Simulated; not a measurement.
# Lu2Sr2Cu2S6, PBE: a self-consistent calculation at fixed positions

Program: an electronic-structure code (development build), plane waves with its own PAW datasets. The cell is strained, with displaced atoms. It was generated, and needn't be a real material.

## Input

Lengths are in Å, energies in eV and positions fractional. Keys for the starting density, mixing and convergence are left out.

```yaml
crystal:
  lattice:
    - [3.936403, -0.007002, 0.009362]
    - [1.979794, -6.542943, -0.000211]
    - [-0.023987, -0.007571, -10.091312]
  atoms:
    - { symbol: Lu, position: [0.019073, 0.002665, 0.982549] }
    - { symbol: Lu, position: [0.993714, 0.982107, 0.498097] }
    - { symbol: Sr, position: [0.747503, 0.500895, 0.74878] }
    - { symbol: Sr, position: [0.277377, 0.501385, 0.2527] }
    - { symbol: Cu, position: [0.445778, 0.053782, 0.75428] }
    - { symbol: Cu, position: [0.558547, 0.912635, 0.260684] }
    - { symbol: S, position: [0.352982, 0.277772, 0.945067] }
    - { symbol: S, position: [0.65817, 0.736826, 0.430582] }
    - { symbol: S, position: [0.636297, 0.723038, 0.059831] }
    - { symbol: S, position: [0.360598, 0.256592, 0.567964] }
    - { symbol: S, position: [0.073286, 0.856631, 0.740967] }
    - { symbol: S, position: [0.90379, 0.138216, 0.258241] }
kpoints:
  mp_grid: { grid: [5, 3, 2], shift: [0.5, 0.5, 0.0] }
magnetization:
  spin_polarized: false
scf:
  occupations: { method: methfessel_paxton, width: 0.2398 }
  lower_state_search: "off"
hamiltonian:
  pseudopotentials: { kind: paw }
  xc: pbe
basis:
  ecutwfc: 420
```

## Result

- Free energy: -55235.2724 eV per cell, -4602.9394 eV per atom (its zero depends on the PAW datasets)
- Energy extrapolated to zero smearing: -55235.2724 eV per cell
- Valence electrons: 144
- k-points at the start of the run: 16
- Spin: not polarised

Electrons near each atom are the smooth valence density's integral over a sphere (radii in Å: Lu 1.40, Sr 1.40, Cu 1.40, S 1.32). The spheres may overlap, only waves up to 11 Å⁻¹ are summed, and the values aren't ionic charges.

| Atom | Electrons |
|---|---|
| Lu 1 | 22.84 |
| Lu 2 | 22.98 |
| Sr 3 | 7.97 |
| Sr 4 | 7.99 |
| Cu 5 | 18.77 |
| Cu 6 | 18.92 |
| S 7 | 5.39 |
| S 8 | 5.65 |
| S 9 | 5.38 |
| S 10 | 5.41 |
| S 11 | 5.55 |
| S 12 | 5.45 |

Long-wave Fourier components of the smooth valence density, as its integral over the cell times exp(-iG·r), in electrons:

| h k l | d, Å | Re | Im |
|---|---|---|---|
| 0 0 1 | 10.091 | -1.42 | 2.11 |
| 0 1 0 | 6.539 | 64.9 | 5.71 |
| 0 1 1 | 5.492 | 13.1 | 0.13 |
| 0 1 -1 | 5.484 | -16.6 | -7.23 |
| 0 0 2 | 5.046 | -2.39 | 8.28 |
| 0 1 2 | 3.998 | 14.8 | 5.76 |
| 0 1 -2 | 3.992 | 16.9 | -8.69 |
| 1 1 0 | 3.773 | 4.02 | -2.05 |
| 1 0 0 | 3.766 | 4.71 | -0.49 |
| 1 1 -1 | 3.539 | -1.73 | -6.04 |
| 1 0 -1 | 3.534 | -8.16 | -6.57 |
| 1 1 1 | 3.529 | 3.13 | -5.14 |
| 1 0 1 | 3.522 | 7.49 | -1.11 |
| 0 0 3 | 3.364 | 3.52 | 4.86 |

This state isn't known to be the ground state.
